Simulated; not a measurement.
# Li2P2S6CoSe4SnCu2, PBE: a self-consistent calculation at fixed positions

Program: an electronic-structure code (development build), plane waves with its own PAW datasets. The cell is a stack of two films. It was generated, and needn't be a real material.

## Input

Lengths are in Å, energies in eV and positions fractional. Keys for the starting density, mixing and convergence are left out.

```yaml
crystal:
  lattice:
    - [6.197441, -0.029577, 0.116922]
    - [3.112969, -5.555951, 0.338516]
    - [0.21934, -0.532275, 11.459412]
  atoms:
    - { symbol: Li, position: [0.517515, 0.575771, 0.370235] }
    - { symbol: Li, position: [0.294681, 0.935807, 0.115446] }
    - { symbol: P, position: [0.878512, 0.946168, 0.319101] }
    - { symbol: P, position: [0.941291, 0.57037, 0.177163] }
    - { symbol: S, position: [0.800275, 0.92308, 0.129437] }
    - { symbol: S, position: [0.991101, 0.606446, 0.34562] }
    - { symbol: S, position: [0.144939, 0.977061, 0.362787] }
    - { symbol: S, position: [0.668504, 0.501283, 0.142728] }
    - { symbol: S, position: [0.544595, 0.169814, 0.392136] }
    - { symbol: S, position: [0.2196, 0.387441, 0.091055] }
    - { symbol: Co, position: [0.271958, 0.146731, 0.8852] }
    - { symbol: Se, position: [0.716701, 0.679388, 0.620173] }
    - { symbol: Se, position: [0.906309, 0.474648, 0.917564] }
    - { symbol: Se, position: [0.115576, 0.935242, 0.802705] }
    - { symbol: Se, position: [0.432056, 0.26147, 0.709373] }
    - { symbol: Sn, position: [0.829482, 0.982283, 0.659715] }
    - { symbol: Cu, position: [0.131482, 0.37646, 0.544431] }
    - { symbol: Cu, position: [0.524763, 0.565493, 0.753829] }
kpoints:
  mp_grid: { grid: [4, 3, 2], shift: [0.5, 0.5, 0.0] }
magnetization:
  spin_polarized: false
scf:
  occupations: { method: fermi_dirac }
  lower_state_search: "off"
hamiltonian:
  pseudopotentials: { kind: paw }
  xc: pbe
basis:
  ecutwfc: 420
```

## Result

- Free energy: -53608.7011 eV per cell, -2978.2612 eV per atom (its zero depends on the PAW datasets)
- Energy extrapolated to zero smearing: -53608.5434 eV per cell
- Valence electrons: 185
- k-points at the start of the run: 12
- Spin: not polarised

Electrons near each atom are the smooth valence density's integral over a sphere (radii in Å: Li 1.40, P 1.39, S 1.32, Co 1.39, Se 1.40, Sn 1.40, Cu 1.40). The spheres may overlap, only waves up to 11 Å⁻¹ are summed, and the values aren't ionic charges.

| Atom | Electrons |
|---|---|
| Li 1 | 2.54 |
| Li 2 | 2.43 |
| P 3 | 5.96 |
| P 4 | 6.20 |
| S 5 | 5.55 |
| S 6 | 5.91 |
| S 7 | 5.66 |
| S 8 | 5.47 |
| S 9 | 5.41 |
| S 10 | 5.66 |
| Co 11 | 16.59 |
| Se 12 | 15.22 |
| Se 13 | 14.86 |
| Se 14 | 15.17 |
| Se 15 | 15.28 |
| Sn 16 | 12.55 |
| Cu 17 | 18.23 |
| Cu 18 | 18.59 |

Long-wave Fourier components of the smooth valence density, as its integral over the cell times exp(-iG·r), in electrons:

| h k l | d, Å | Re | Im |
|---|---|---|---|
| 0 0 1 | 11.412 | -7.63 | 57.5 |
| 0 0 2 | 5.706 | -26.3 | -3.88 |
| 0 1 0 | 5.522 | -16.2 | -10.8 |
| 1 1 0 | 5.413 | -27.8 | -7.56 |
| 1 0 0 | 5.392 | 10.3 | -5.26 |
| 0 1 1 | 5.170 | 11.6 | -6.40 |
| 1 1 1 | 5.050 | 16.4 | -19.0 |
| 1 0 -1 | 4.902 | -4.02 | 6.20 |
| 1 0 1 | 4.848 | 10.9 | -22.9 |
| 0 1 -1 | 4.793 | -3.81 | -0.43 |
| 1 1 -1 | 4.746 | -6.74 | -21.9 |
| 0 1 2 | 4.175 | -2.61 | -1.93 |
| 1 1 2 | 4.094 | -20.9 | 3.11 |
| 1 0 -2 | 3.947 | -0.14 | -16.7 |

This state isn't known to be the ground state.
